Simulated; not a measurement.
# Mg2In4S8, PBE: a self-consistent calculation at fixed positions

Program: an electronic-structure code (development build), plane waves with its own PAW datasets. The cell is strained, with displaced atoms. It was generated, and needn't be a real material.

## Input

Lengths are in Å, energies in eV and positions fractional. Keys for the starting density, mixing and convergence are left out.

```yaml
crystal:
  lattice:
    - [-0.00264, 5.367132, 5.398009]
    - [5.372293, -0.001647, 5.397016]
    - [5.378574, 5.37242, -0.007928]
  atoms:
    - { symbol: Mg, position: [0.019608, 0.992766, 0.982457] }
    - { symbol: Mg, position: [0.239118, 0.235291, 0.234466] }
    - { symbol: In, position: [0.605313, 0.603534, 0.630212] }
    - { symbol: In, position: [0.148308, 0.628567, 0.613003] }
    - { symbol: In, position: [0.592056, 0.620385, 0.141287] }
    - { symbol: In, position: [0.668028, 0.110868, 0.605891] }
    - { symbol: S, position: [0.434523, 0.34986, 0.372073] }
    - { symbol: S, position: [0.385535, 0.823111, 0.894668] }
    - { symbol: S, position: [0.398844, 0.375261, 0.834187] }
    - { symbol: S, position: [0.892063, 0.427096, 0.828129] }
    - { symbol: S, position: [0.846601, 0.385037, 0.382649] }
    - { symbol: S, position: [0.858554, 0.881779, 0.894927] }
    - { symbol: S, position: [0.390468, 0.842689, 0.416443] }
    - { symbol: S, position: [0.874066, 0.841193, 0.424042] }
kpoints:
  mp_grid: { grid: [3, 3, 3], shift: [0.5, 0.5, 0.5] }
magnetization:
  spin_polarized: false
scf:
  occupations: { method: fermi_dirac }
  lower_state_search: "off"
hamiltonian:
  pseudopotentials: { kind: paw }
  xc: pbe
basis:
  ecutwfc: 420
```

## Result

- Free energy: -33464.3159 eV per cell, -2390.3083 eV per atom (its zero depends on the PAW datasets)
- Energy extrapolated to zero smearing: -33464.3159 eV per cell
- Valence electrons: 120
- k-points at the start of the run: 14
- Spin: not polarised

Electrons near each atom are the smooth valence density's integral over a sphere (radii in Å: Mg 1.40, In 1.40, S 1.32). The spheres may overlap, only waves up to 11 Å⁻¹ are summed, and the values aren't ionic charges.

| Atom | Electrons |
|---|---|
| Mg 1 | 9.13 |
| Mg 2 | 8.88 |
| In 3 | 11.68 |
| In 4 | 11.51 |
| In 5 | 11.50 |
| In 6 | 11.51 |
| S 7 | 5.43 |
| S 8 | 5.44 |
| S 9 | 5.49 |
| S 10 | 5.35 |
| S 11 | 5.46 |
| S 12 | 5.37 |
| S 13 | 5.52 |
| S 14 | 5.39 |

Long-wave Fourier components of the smooth valence density, as its integral over the cell times exp(-iG·r), in electrons:

| h k l | d, Å | Re | Im |
|---|---|---|---|
| 0 0 1 | 6.223 | -11.1 | 8.94 |
| 1 0 0 | 6.215 | -10.2 | 7.06 |
| 0 1 0 | 6.213 | -9.74 | 9.99 |
| 1 1 1 | 6.211 | -11.9 | -5.83 |
| 1 1 0 | 5.402 | 9.69 | -1.26 |
| 0 1 1 | 5.377 | 0.17 | -0.44 |
| 1 0 1 | 5.371 | 0.54 | -1.69 |
| 1 0 -1 | 3.814 | 14.9 | -6.95 |
| 0 1 -1 | 3.811 | 16.6 | 1.19 |
| 1 2 1 | 3.808 | 15.3 | 4.80 |
| 2 1 1 | 3.806 | 15.2 | -0.70 |
| 1 1 2 | 3.801 | 15.3 | 2.87 |
| 1 -1 0 | 3.799 | 15.7 | 2.46 |
| 1 1 -1 | 3.257 | 15.6 | -20.8 |

This state isn't known to be the ground state.
